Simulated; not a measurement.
# HgAs2Na4, PBE0: a self-consistent calculation at fixed positions

Program: an electronic-structure code (development build), plane waves with its own PAW datasets. The cell is a known structure type with other elements put in, then strained and with its atoms displaced. It was generated, and needn't be a real material.

## Input

Lengths are in Å, energies in eV and positions fractional. Keys for the starting density, mixing and convergence are left out.

```yaml
crystal:
  lattice:
    - [2.652772, 4.356539, -0.106186]
    - [-2.465611, 4.248481, -0.126706]
    - [-2.495126, 1.16474, 8.387629]
  atoms:
    - { symbol: Hg, position: [0.98854, 0.024721, 0.994496] }
    - { symbol: As, position: [0.110734, 0.824359, 0.273099] }
    - { symbol: As, position: [0.909879, 0.170337, 0.724822] }
    - { symbol: Na, position: [0.424223, 0.213862, 0.16337] }
    - { symbol: Na, position: [0.602955, 0.796992, 0.828988] }
    - { symbol: Na, position: [0.209106, 0.602532, 0.62339] }
    - { symbol: Na, position: [0.762498, 0.428409, 0.362144] }
kpoints:
  mp_grid: { grid: [3, 3, 1], shift: [0, 0, 0] }
magnetization:
  spin_polarized: false
scf:
  occupations: { method: cold, width: 0.0181 }
hamiltonian:
  pseudopotentials: { kind: paw }
  xc: pbe0
basis:
  ecutwfc: 420
```

## Result

The hybrid ran on the mesh above. Its free energy and density were then corrected to a 4×4×2 mesh, by adding the change that a PBE run showed between the two meshes.

- Free energy: -29477.6434 eV per cell, -4211.0919 eV per atom (its zero depends on the PAW datasets)
- Valence electrons: 86
- k-points at the start of the run: 5
- Spin: not polarised

Electrons near each atom are the smooth valence density's integral over a sphere (radii in Å: Hg 1.40, As 1.40, Na 1.40). The spheres may overlap, only waves up to 11 Å⁻¹ are summed, and the values aren't ionic charges.

| Atom | Electrons |
|---|---|
| Hg 1 | 18.93 |
| As 2 | 14.20 |
| As 3 | 14.27 |
| Na 4 | 8.27 |
| Na 5 | 8.28 |
| Na 6 | 8.27 |
| Na 7 | 8.27 |

Long-wave Fourier components of the smooth valence density, as its integral over the cell times exp(-iG·r), in electrons:

| h k l | d, Å | Re | Im |
|---|---|---|---|
| 0 0 1 | 8.428 | 11.2 | 0.28 |
| 1 0 0 | 4.397 | 25.6 | 1.15 |
| 1 1 0 | 4.272 | 32.2 | -1.09 |
| 1 0 -1 | 4.249 | 15.0 | -0.83 |
| 0 1 1 | 4.228 | 27.4 | -1.47 |
| 0 0 2 | 4.214 | -16.7 | 0.31 |
| 0 1 0 | 4.126 | 17.6 | -1.09 |
| 1 1 1 | 4.003 | 11.8 | -1.85 |
| 1 1 -1 | 3.643 | -6.07 | 0.65 |
| 1 0 1 | 3.623 | -5.71 | 4.38 |
| 0 1 2 | 3.507 | -7.20 | -1.91 |
| 1 0 -2 | 3.386 | 18.9 | -0.01 |
| 0 1 -1 | 3.339 | 19.4 | -5.44 |
| 1 1 2 | 3.191 | 17.6 | 0.63 |

This state isn't known to be the ground state.
